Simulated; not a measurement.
# F6AgSnNiCr2S4, LDA: a self-consistent calculation at fixed positions

Program: an electronic-structure code (development build), plane waves with its own PAW datasets. The cell is a stack of two films. It was generated, and needn't be a real material.

## Input

Lengths are in Å, energies in eV and positions fractional. Keys for the starting density, mixing and convergence are left out.

```yaml
crystal:
  lattice:
    - [6.149569, -0.071566, -0.018932]
    - [-2.356779, -5.083832, 0.103871]
    - [-0.024495, -0.15278, 8.087337]
  atoms:
    - { symbol: F, position: [0.415624, 0.799195, 0.024969] }
    - { symbol: F, position: [0.848478, 0.380578, 0.166298] }
    - { symbol: F, position: [0.256393, 0.254864, 0.25261] }
    - { symbol: F, position: [0.703065, 0.291646, 0.468762] }
    - { symbol: F, position: [0.201371, 0.624273, 0.384109] }
    - { symbol: F, position: [0.808806, 0.865414, 0.312114] }
    - { symbol: Ag, position: [0.659824, 0.597555, 0.085774] }
    - { symbol: Sn, position: [0.025118, 0.280845, 0.316351] }
    - { symbol: Ni, position: [0.65126, 0.117795, 0.771108] }
    - { symbol: Cr, position: [0.117681, 0.329537, 0.650223] }
    - { symbol: Cr, position: [0.161701, 0.879025, 0.869424] }
    - { symbol: S, position: [0.968977, 0.125311, 0.923428] }
    - { symbol: S, position: [0.299636, 0.062406, 0.571279] }
    - { symbol: S, position: [0.849976, 0.491983, 0.694261] }
    - { symbol: S, position: [0.416141, 0.625595, 0.812318] }
kpoints:
  mp_grid: { grid: [3, 4, 3], shift: [0.5, 0.5, 0.0] }
magnetization:
  spin_polarized: false
scf:
  occupations: { method: cold, width: 0.1242 }
  lower_state_search: "off"
hamiltonian:
  pseudopotentials: { kind: paw }
  xc: lda
basis:
  ecutwfc: 420
```

## Result

- Free energy: -33988.3404 eV per cell, -2265.8894 eV per atom (its zero depends on the PAW datasets)
- Energy extrapolated to zero smearing: -33988.3419 eV per cell
- Valence electrons: 145
- k-points at the start of the run: 18
- Spin: not polarised

Electrons near each atom are the smooth valence density's integral over a sphere (radii in Å: F 0.96, Ag 1.40, Sn 1.40, Ni 1.38, Cr 1.40, S 1.32). The spheres may overlap, only waves up to 11 Å⁻¹ are summed, and the values aren't ionic charges.

| Atom | Electrons |
|---|---|
| F 1 | 6.64 |
| F 2 | 6.78 |
| F 3 | 7.01 |
| F 4 | 6.60 |
| F 5 | 6.71 |
| F 6 | 6.62 |
| Ag 7 | 17.92 |
| Sn 8 | 14.17 |
| Ni 9 | 17.77 |
| Cr 10 | 13.53 |
| Cr 11 | 13.15 |
| S 12 | 5.34 |
| S 13 | 5.09 |
| S 14 | 5.46 |
| S 15 | 5.25 |

Long-wave Fourier components of the smooth valence density, as its integral over the cell times exp(-iG·r), in electrons:

| h k l | d, Å | Re | Im |
|---|---|---|---|
| 0 0 1 | 8.083 | 9.32 | 5.27 |
| 1 0 0 | 5.609 | 10.4 | 6.65 |
| 0 1 0 | 5.108 | -5.76 | -18.0 |
| 1 -1 0 | 4.910 | -9.26 | 12.8 |
| 1 0 1 | 4.630 | -8.51 | 2.26 |
| 1 0 -1 | 4.586 | -21.3 | 17.5 |
| 0 1 1 | 4.394 | 7.44 | 46.9 |
| 1 -1 -1 | 4.248 | 4.79 | 12.5 |
| 0 1 -1 | 4.246 | -2.27 | 4.83 |
| 1 -1 1 | 4.146 | 13.8 | -32.1 |
| 0 0 2 | 4.041 | -20.9 | 4.98 |
| 1 0 2 | 3.295 | 1.51 | 7.37 |
| 1 0 -2 | 3.263 | -23.6 | -12.9 |
| 0 1 2 | 3.229 | -13.8 | 46.0 |

This state isn't known to be the ground state.
